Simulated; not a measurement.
# Sr12S11C, r2SCAN: a self-consistent calculation at fixed positions

Program: an electronic-structure code (development build), plane waves with its own PAW datasets. The cell is a crystal's, with a point defect. It was generated, and needn't be a real material.

## Input

Lengths are in Å, energies in eV and positions fractional. Keys for the starting density, mixing and convergence are left out.

```yaml
crystal:
  lattice:
    - [0.0, 5.97854998, 5.97854998]
    - [5.97854998, 0.0, 5.97854998]
    - [8.96782497, 8.96782497, 0.0]
  atoms:
    - { symbol: Sr, position: [0.0, 0.0, 0.0] }
    - { symbol: Sr, position: [0.0, 0.0, 0.333333333] }
    - { symbol: Sr, position: [0.0, 0.0, 0.666666667] }
    - { symbol: Sr, position: [0.0, 0.5, 0.0] }
    - { symbol: Sr, position: [0.0, 0.5, 0.333333333] }
    - { symbol: Sr, position: [0.0, 0.5, 0.666666667] }
    - { symbol: Sr, position: [0.5, 0.0, 0.0] }
    - { symbol: Sr, position: [0.5, 0.0, 0.333333333] }
    - { symbol: Sr, position: [0.5, 0.0, 0.666666667] }
    - { symbol: Sr, position: [0.5, 0.5, 0.0] }
    - { symbol: Sr, position: [0.5, 0.5, 0.333333333] }
    - { symbol: Sr, position: [0.5, 0.5, 0.666666667] }
    - { symbol: S, position: [0.25, 0.25, 0.166666667] }
    - { symbol: S, position: [0.25, 0.25, 0.5] }
    - { symbol: S, position: [0.25, 0.25, 0.833333333] }
    - { symbol: S, position: [0.25, 0.75, 0.166666667] }
    - { symbol: S, position: [0.25, 0.75, 0.5] }
    - { symbol: S, position: [0.25, 0.75, 0.833333333] }
    - { symbol: S, position: [0.75, 0.25, 0.166666667] }
    - { symbol: S, position: [0.75, 0.25, 0.5] }
    - { symbol: S, position: [0.75, 0.25, 0.833333333] }
    - { symbol: S, position: [0.75, 0.75, 0.166666667] }
    - { symbol: S, position: [0.75, 0.75, 0.5] }
    - { symbol: C, position: [0.75, 0.75, 0.833333333], spin: 1.0 }
kpoints:
  mp_grid: { grid: [3, 3, 2], shift: [0.0, 0.0, 0.5] }
magnetization:
  spin_polarized: true
scf:
  occupations: { method: fermi_dirac, width: 0.0423 }
hamiltonian:
  pseudopotentials: { kind: paw }
  xc: r2scan
basis:
  ecutwfc: 500
total_charge: -1
```

## Result

- Free energy: -52920.4769 eV per cell, -2205.0199 eV per atom (its zero depends on the PAW datasets)
- Energy extrapolated to zero smearing: -52920.4762 eV per cell
- Valence electrons: 191
- k-points at the start of the run: 6
- Spin: collinear
- Total spin moment of the cell: about 1.0 μB

Electrons near each atom are the smooth valence density's integral over a sphere (radii in Å: Sr 1.40, S 1.32, C 1.06). The spheres may overlap, only waves up to 11 Å⁻¹ are summed, and the values aren't ionic charges. The spin moments are the program's own, from other spheres that don't overlap.

| Atom | Electrons | Spin moment, μB |
|---|---|---|
| Sr 1 | 8.05 | 0.00 |
| Sr 2 | 8.05 | 0.00 |
| Sr 3 | 8.04 | 0.02 |
| Sr 4 | 8.05 | 0.00 |
| Sr 5 | 8.05 | 0.00 |
| Sr 6 | 8.05 | 0.00 |
| Sr 7 | 8.05 | 0.00 |
| Sr 8 | 8.05 | 0.00 |
| Sr 9 | 8.05 | 0.00 |
| Sr 10 | 8.04 | 0.02 |
| Sr 11 | 8.05 | 0.00 |
| Sr 12 | 8.05 | 0.00 |
| S 13 | 5.42 | 0.00 |
| S 14 | 5.42 | 0.00 |
| S 15 | 5.42 | 0.00 |
| S 16 | 5.42 | 0.00 |
| S 17 | 5.42 | 0.00 |
| S 18 | 5.42 | 0.01 |
| S 19 | 5.42 | 0.00 |
| S 20 | 5.42 | 0.00 |
| S 21 | 5.42 | 0.01 |
| S 22 | 5.42 | 0.00 |
| S 23 | 5.42 | 0.00 |
| C 24 | 3.29 | 0.72 |

Long-wave Fourier components of the smooth valence density, as its integral over the cell times exp(-iG·r), in electrons:

| h k l | d, Å | Re | Im |
|---|---|---|---|
| 0 0 1 | 10.355 | -0.80 | -1.39 |
| 1 1 1 | 7.322 | 0.65 | 1.13 |
| 0 1 0 | 6.903 | 0.00 | -1.34 |
| 1 0 0 | 6.903 | 0.00 | -1.34 |
| 0 1 1 | 6.903 | 1.16 | -0.67 |
| 1 0 1 | 6.903 | 1.16 | -0.67 |
| 1 1 0 | 5.979 | 1.10 | 0.00 |
| 1 1 2 | 5.979 | -0.56 | 0.97 |
| 0 0 2 | 5.178 | 0.54 | -0.93 |
| 0 1 2 | 5.023 | 0.89 | 0.51 |
| 0 1 -1 | 5.023 | -0.96 | -0.56 |
| 1 0 2 | 5.023 | 0.89 | 0.51 |
| 1 0 -1 | 5.023 | -0.96 | -0.56 |
| 1 1 3 | 4.228 | -0.83 | 0.00 |

This state isn't known to be the ground state.
